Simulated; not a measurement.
# Ge4Pt4Se4, r2SCAN: a self-consistent calculation at fixed positions

Program: an electronic-structure code (development build), plane waves with its own PAW datasets. The cell is a slab in vacuum. It was generated, and needn't be a real material.

## Input

Lengths are in Å, energies in eV and positions fractional. Keys for the starting density, mixing and convergence are left out.

```yaml
crystal:
  lattice:
    - [6.058415, 0.0, 0.0]
    - [-0.007838, -6.00986, 0.0]
    - [0.0, 0.0, 21.28209743]
  atoms:
    - { symbol: Ge, position: [0.101245, 0.358749, 0.59078947] }
    - { symbol: Ge, position: [0.868131, 0.663297, 0.47144873] }
    - { symbol: Ge, position: [0.12096, 0.116162, 0.45873705] }
    - { symbol: Ge, position: [0.828531, 0.907644, 0.60060328] }
    - { symbol: Pt, position: [0.76591, 0.989699, 0.41429125] }
    - { symbol: Pt, position: [0.234983, 0.977772, 0.57404601] }
    - { symbol: Pt, position: [0.744529, 0.462491, 0.56721678] }
    - { symbol: Pt, position: [0.246818, 0.539837, 0.42419518] }
    - { symbol: Se, position: [0.3719, 0.627923, 0.53139249] }
    - { symbol: Se, position: [0.588999, 0.364703, 0.40891696] }
    - { symbol: Se, position: [0.378606, 0.882888, 0.39939673] }
    - { symbol: Se, position: [0.606938, 0.157941, 0.5348011] }
kpoints:
  mp_grid: { grid: [3, 3, 1], shift: [0.5, 0.5, 0.0] }
magnetization:
  spin_polarized: false
scf:
  occupations: { method: fermi_dirac }
  lower_state_search: "off"
hamiltonian:
  pseudopotentials: { kind: paw }
  xc: r2scan
efield:
  axis: 3
  dipole_correction: true
  amplitude: 0.048
basis:
  ecutwfc: 500
```

## Result

- Free energy: -89268.9580 eV per cell, -7439.0798 eV per atom (its zero depends on the PAW datasets)
- Energy extrapolated to zero smearing: -89268.8498 eV per cell
- Valence electrons: 192
- k-points at the start of the run: 5
- Spin: not polarised

Electrons near each atom are the smooth valence density's integral over a sphere (radii in Å: Ge 1.40, Pt 1.40, Se 1.40). The spheres may overlap, only waves up to 11 Å⁻¹ are summed, and the values aren't ionic charges.

| Atom | Electrons |
|---|---|
| Ge 1 | 13.03 |
| Ge 2 | 12.99 |
| Ge 3 | 12.93 |
| Ge 4 | 12.76 |
| Pt 5 | 17.12 |
| Pt 6 | 17.10 |
| Pt 7 | 17.45 |
| Pt 8 | 17.24 |
| Se 9 | 15.23 |
| Se 10 | 15.16 |
| Se 11 | 15.34 |
| Se 12 | 15.54 |

Long-wave Fourier components of the smooth valence density, as its integral over the cell times exp(-iG·r), in electrons:

| h k l | d, Å | Re | Im |
|---|---|---|---|
| 0 0 1 | 21.282 | -170 | -3.81 |
| 0 0 2 | 10.641 | 113 | 5.14 |
| 0 0 3 | 7.094 | -40.6 | -2.82 |
| 1 0 0 | 6.058 | -7.30 | 0.53 |
| 0 1 0 | 6.010 | 5.26 | 0.11 |
| 1 0 1 | 5.827 | 3.12 | 12.6 |
| 1 0 -1 | 5.827 | 9.63 | -13.0 |
| 0 1 1 | 5.784 | 1.29 | -0.93 |
| 0 1 -1 | 5.784 | -7.05 | 1.18 |
| 0 0 4 | 5.321 | -23.8 | -2.47 |
| 1 0 2 | 5.265 | 1.08 | -18.7 |
| 1 0 -2 | 5.265 | -9.18 | 17.7 |
| 0 1 2 | 5.233 | -10.1 | 1.36 |
| 0 1 -2 | 5.233 | 4.18 | -2.35 |

This state isn't known to be the ground state.
